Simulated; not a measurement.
# LiCs2F6Ga, B3LYP: a self-consistent calculation at fixed positions

Program: an electronic-structure code (development build), plane waves with its own PAW datasets. The cell matches entry 1529579 of the Crystallography Open Database, at 1.010 times its volume per atom.

## Input

Lengths are in Å, energies in eV and positions fractional. Keys for the starting density, mixing and convergence are left out.

```yaml
crystal:
  lattice:
    - [3.134568, 5.429228, 0.0]
    - [-3.134568, 5.429228, 0.0]
    - [0.0, 0.0, 5.102388]
  atoms:
    - { symbol: Li, position: [0.0, 0.0, 0.5] }
    - { symbol: Cs, position: [0.3333, 0.3333, 0.2699] }
    - { symbol: Cs, position: [0.6666, 0.6667, 0.7301] }
    - { symbol: F, position: [0.1388, 0.1392, 0.7618] }
    - { symbol: F, position: [0.722, 0.1388, 0.7618] }
    - { symbol: F, position: [0.1392, 0.722, 0.7618] }
    - { symbol: F, position: [0.278, 0.8608, 0.2382] }
    - { symbol: F, position: [0.8608, 0.8612, 0.2382] }
    - { symbol: F, position: [0.8612, 0.278, 0.2382] }
    - { symbol: Ga, position: [0.0, 0.0, 0.0] }
kpoints:
  mp_grid: { grid: [2, 2, 2], shift: [0, 0, 0] }
magnetization:
  spin_polarized: false
scf:
  occupations: { method: fermi_dirac }
hamiltonian:
  pseudopotentials: { kind: paw }
  xc: b3lyp
basis:
  ecutwfc: 420
```

## Result

The hybrid ran on the mesh above. Its free energy and density were then corrected to a 4×4×4 mesh, by adding the change that a BLYP run showed between the two meshes.

- Free energy: -20248.4061 eV per cell, -2024.8406 eV per atom (its zero depends on the PAW datasets)
- Valence electrons: 76
- k-points at the start of the run: 6
- Spin: not polarised

Electrons near each atom are the smooth valence density's integral over a sphere (radii in Å: Li 1.40, Cs 1.40, F 0.96, Ga 1.40). The spheres may overlap, only waves up to 11 Å⁻¹ are summed, and the values aren't ionic charges.

| Atom | Electrons |
|---|---|
| Li 1 | 3.66 |
| Cs 2 | 6.68 |
| Cs 3 | 6.68 |
| F 4 | 6.74 |
| F 5 | 6.74 |
| F 6 | 6.74 |
| F 7 | 6.74 |
| F 8 | 6.74 |
| F 9 | 6.74 |
| Ga 10 | 12.89 |

Long-wave Fourier components of the smooth valence density, as its integral over the cell times exp(-iG·r), in electrons:

| h k l | d, Å | Re | Im |
|---|---|---|---|
| 0 1 0 | 5.429 | 22.0 | 0.00 |
| 1 0 0 | 5.429 | 22.0 | 0.00 |
| 1 1 0 | 5.429 | 22.0 | 0.00 |
| 0 0 1 | 5.102 | 9.99 | 0.00 |
| 0 1 1 | 3.718 | 8.55 | 0.00 |
| 0 1 -1 | 3.718 | 9.94 | 0.00 |
| 1 0 1 | 3.718 | 8.55 | 0.00 |
| 1 0 -1 | 3.718 | 9.94 | 0.00 |
| 1 1 1 | 3.718 | 9.94 | 0.00 |
| 1 1 -1 | 3.718 | 8.55 | 0.00 |
| 1 2 0 | 3.135 | 9.20 | 0.06 |
| 1 -1 0 | 3.135 | 9.20 | 0.06 |
| 2 1 0 | 3.135 | 9.20 | -0.05 |
| 0 2 0 | 2.715 | -5.61 | 0.00 |

This state isn't known to be the ground state.
